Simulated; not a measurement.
# Pb2Si4Al4, PBE: a self-consistent calculation at fixed positions

Program: an electronic-structure code (development build), plane waves with its own PAW datasets. The cell is a known structure type with other elements put in, then strained and with its atoms displaced. It was generated, and needn't be a real material.

## Input

Lengths are in Å, energies in eV and positions fractional. Keys for the starting density, mixing and convergence are left out.

```yaml
crystal:
  lattice:
    - [6.878267, 0.086442, -0.005723]
    - [0.086442, 7.382285, -0.133941]
    - [-0.002787, -0.065227, 3.478136]
  atoms:
    - { symbol: Pb, position: [0.986257, 0.984144, 0.016292] }
    - { symbol: Pb, position: [0.487604, 0.522834, 0.952688] }
    - { symbol: Si, position: [0.369004, 0.880127, 0.955871] }
    - { symbol: Si, position: [0.119465, 0.406742, 0.025187] }
    - { symbol: Si, position: [0.65425, 0.132548, 0.101808] }
    - { symbol: Si, position: [0.879522, 0.614803, 0.933604] }
    - { symbol: Al, position: [0.181627, 0.688205, 0.517836] }
    - { symbol: Al, position: [0.320085, 0.18077, 0.491295] }
    - { symbol: Al, position: [0.83166, 0.296408, 0.514865] }
    - { symbol: Al, position: [0.671503, 0.795712, 0.446666] }
kpoints:
  mp_grid: { grid: [3, 3, 5], shift: [0.0, 0.5, 0.0] }
magnetization:
  spin_polarized: false
scf:
  occupations: { method: fermi_dirac }
  lower_state_search: "off"
hamiltonian:
  pseudopotentials: { kind: paw }
  xc: pbe
basis:
  ecutwfc: 420
```

## Result

- Free energy: -28500.6322 eV per cell, -2850.0632 eV per atom (its zero depends on the PAW datasets)
- Energy extrapolated to zero smearing: -28500.5643 eV per cell
- Valence electrons: 56
- k-points at the start of the run: 23
- Spin: not polarised

Electrons near each atom are the smooth valence density's integral over a sphere (radii in Å: Pb 1.40, Si 1.40, Al 1.40). The spheres may overlap, only waves up to 11 Å⁻¹ are summed, and the values aren't ionic charges.

| Atom | Electrons |
|---|---|
| Pb 1 | 12.25 |
| Pb 2 | 12.23 |
| Si 3 | 3.41 |
| Si 4 | 3.49 |
| Si 5 | 3.50 |
| Si 6 | 3.55 |
| Al 7 | 2.23 |
| Al 8 | 1.94 |
| Al 9 | 2.24 |
| Al 10 | 2.12 |

Long-wave Fourier components of the smooth valence density, as its integral over the cell times exp(-iG·r), in electrons:

| h k l | d, Å | Re | Im |
|---|---|---|---|
| 0 1 0 | 7.377 | -0.44 | 3.21 |
| 1 0 0 | 6.877 | 0.68 | 0.28 |
| 1 1 0 | 5.092 | 16.1 | 1.25 |
| 1 -1 0 | 4.970 | 14.4 | 2.53 |
| 0 2 0 | 3.688 | 15.3 | -1.28 |
| 0 0 1 | 3.476 | 19.1 | 1.35 |
| 2 0 0 | 3.438 | 14.4 | 2.86 |
| 1 2 0 | 3.284 | 2.77 | 3.16 |
| 1 -2 0 | 3.218 | -1.33 | -4.15 |
| 0 1 -1 | 3.190 | 1.40 | 5.77 |
| 2 1 0 | 3.146 | -2.24 | 2.55 |
| 1 0 -1 | 3.104 | -0.20 | 2.50 |
| 1 0 1 | 3.101 | 1.49 | -2.44 |
| 0 1 1 | 3.101 | -1.39 | -1.62 |

This state isn't known to be the ground state.
